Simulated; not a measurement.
# Se8Sc2Li2, a composed functional: a self-consistent calculation at fixed positions

Program: an electronic-structure code (development build), plane waves with its own PAW datasets. The cell is a known structure type with other elements put in, then strained and with its atoms displaced. It was generated, and needn't be a real material.

## Input

Lengths are in Å, energies in eV and positions fractional. Keys for the starting density, mixing and convergence are left out.

```yaml
crystal:
  lattice:
    - [-0.040178, 6.213669, 0.061159]
    - [6.021479, -0.040178, 0.012462]
    - [2.978046, 3.024888, -6.231138]
  atoms:
    - { symbol: Se, position: [0.139644, 0.311623, 0.899743] }
    - { symbol: Se, position: [0.831321, 0.975503, 0.413681] }
    - { symbol: Se, position: [0.455448, 0.789917, 0.87598] }
    - { symbol: Se, position: [0.243974, 0.614147, 0.422793] }
    - { symbol: Se, position: [0.887705, 0.666218, 0.078549] }
    - { symbol: Se, position: [0.182059, 0.033876, 0.58498] }
    - { symbol: Se, position: [0.534369, 0.22835, 0.083424] }
    - { symbol: Se, position: [0.744884, 0.387314, 0.599551] }
    - { symbol: Sc, position: [0.856239, 0.624757, 0.757557] }
    - { symbol: Sc, position: [0.126164, 0.372649, 0.248432] }
    - { symbol: Li, position: [0.380234, 0.13452, 0.741361] }
    - { symbol: Li, position: [0.634152, 0.855727, 0.254176] }
kpoints:
  mp_grid: { grid: [3, 4, 3], shift: [0.0, 0.5, 0.5] }
magnetization:
  spin_polarized: false
scf:
  occupations: { method: fermi_dirac }
  lower_state_search: "off"
hamiltonian:
  pseudopotentials: { kind: paw }
  xc: { exchange: r2scan, correlation: pbesol }
basis:
  ecutwfc: 500
```

## Result

- Free energy: -48577.8233 eV per cell, -4048.1519 eV per atom (its zero depends on the PAW datasets)
- Energy extrapolated to zero smearing: -48577.6796 eV per cell
- Valence electrons: 156
- k-points at the start of the run: 18
- Spin: not polarised

Electrons near each atom are the smooth valence density's integral over a sphere (radii in Å: Se 1.40, Sc 1.40, Li 1.40). The spheres may overlap, only waves up to 11 Å⁻¹ are summed, and the values aren't ionic charges.

| Atom | Electrons |
|---|---|
| Se 1 | 14.97 |
| Se 2 | 15.06 |
| Se 3 | 15.00 |
| Se 4 | 14.99 |
| Se 5 | 15.07 |
| Se 6 | 14.99 |
| Se 7 | 14.97 |
| Se 8 | 15.04 |
| Sc 9 | 9.83 |
| Sc 10 | 9.75 |
| Li 11 | 4.05 |
| Li 12 | 3.34 |

Long-wave Fourier components of the smooth valence density, as its integral over the cell times exp(-iG·r), in electrons:

| h k l | d, Å | Re | Im |
|---|---|---|---|
| 0 0 1 | 6.267 | -1.74 | 6.21 |
| 1 0 0 | 5.610 | 13.7 | -2.25 |
| 1 0 1 | 5.523 | -12.2 | -3.43 |
| 0 1 0 | 5.436 | -9.97 | -1.88 |
| 0 1 1 | 5.418 | -12.2 | -1.69 |
| 1 -1 0 | 4.352 | -2.31 | -3.25 |
| 1 1 1 | 4.295 | 3.08 | 0.55 |
| 1 -1 -1 | 3.593 | -13.7 | -4.18 |
| 1 1 0 | 3.571 | -17.6 | -0.56 |
| 1 -1 1 | 3.557 | 12.4 | -4.66 |
| 1 1 2 | 3.516 | 11.9 | 7.52 |
| 1 0 -1 | 3.499 | -16.4 | 4.58 |
| 0 1 -1 | 3.439 | -11.4 | -1.83 |
| 1 0 2 | 3.436 | 22.2 | -0.97 |

This state isn't known to be the ground state.
